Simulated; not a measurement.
# LuGe2, HSE06: a self-consistent calculation at fixed positions

Program: an electronic-structure code (development build), plane waves with its own PAW datasets. The cell is a known structure type with other elements put in, at an estimated volume. It was generated, and needn't be a real material.

## Input

Lengths are in Å, energies in eV and positions fractional. Keys for the starting density, mixing and convergence are left out.

```yaml
crystal:
  lattice:
    - [3.902273, 0.0, 0.0]
    - [-1.951136, 3.379472, 0.0]
    - [0.0, 0.0, 4.214454]
  atoms:
    - { symbol: Lu, position: [0.0, 0.0, 0.0] }
    - { symbol: Ge, position: [0.3333, 0.6667, 0.5] }
    - { symbol: Ge, position: [0.6666, 0.3333, 0.5] }
kpoints:
  mp_grid: { grid: [3, 3, 3], shift: [0, 0, 0] }
magnetization:
  spin_polarized: false
scf:
  occupations: { method: fermi_dirac }
hamiltonian:
  pseudopotentials: { kind: paw }
  xc: hse06
basis:
  ecutwfc: 420
```

## Result

The hybrid ran on the mesh above. Its free energy and density were then corrected to a 5×5×4 mesh, by adding the change that a PBE run showed between the two meshes.

- Free energy: -23324.0609 eV per cell, -7774.6870 eV per atom (its zero depends on the PAW datasets)
- Valence electrons: 53
- k-points at the start of the run: 8
- Spin: not polarised

Electrons near each atom are the smooth valence density's integral over a sphere (radii in Å: Lu 1.40, Ge 1.40). The spheres may overlap, only waves up to 11 Å⁻¹ are summed, and the values aren't ionic charges.

| Atom | Electrons |
|---|---|
| Lu 1 | 22.85 |
| Ge 2 | 13.52 |
| Ge 3 | 13.52 |

Long-wave Fourier components of the smooth valence density, as its integral over the cell times exp(-iG·r), in electrons:

| h k l | d, Å | Re | Im |
|---|---|---|---|
| 0 0 1 | 4.215 | -2.55 | 0.00 |
| 0 1 0 | 3.380 | 7.93 | 0.00 |
| 1 0 0 | 3.380 | 7.93 | 0.00 |
| 1 -1 0 | 3.380 | 7.93 | 0.00 |
| 0 1 1 | 2.636 | 24.7 | 0.00 |
| 0 1 -1 | 2.636 | 24.7 | 0.00 |
| 1 0 1 | 2.636 | 24.7 | 0.00 |
| 1 0 -1 | 2.636 | 24.7 | 0.00 |
| 1 -1 1 | 2.636 | 24.7 | 0.00 |
| 1 -1 -1 | 2.636 | 24.7 | 0.00 |
| 0 0 2 | 2.107 | 28.3 | 0.00 |
| 1 1 0 | 1.951 | 26.6 | 0.00 |
| 1 -2 0 | 1.951 | 26.6 | 0.00 |
| 2 -1 0 | 1.951 | 26.6 | 0.01 |

This state isn't known to be the ground state.
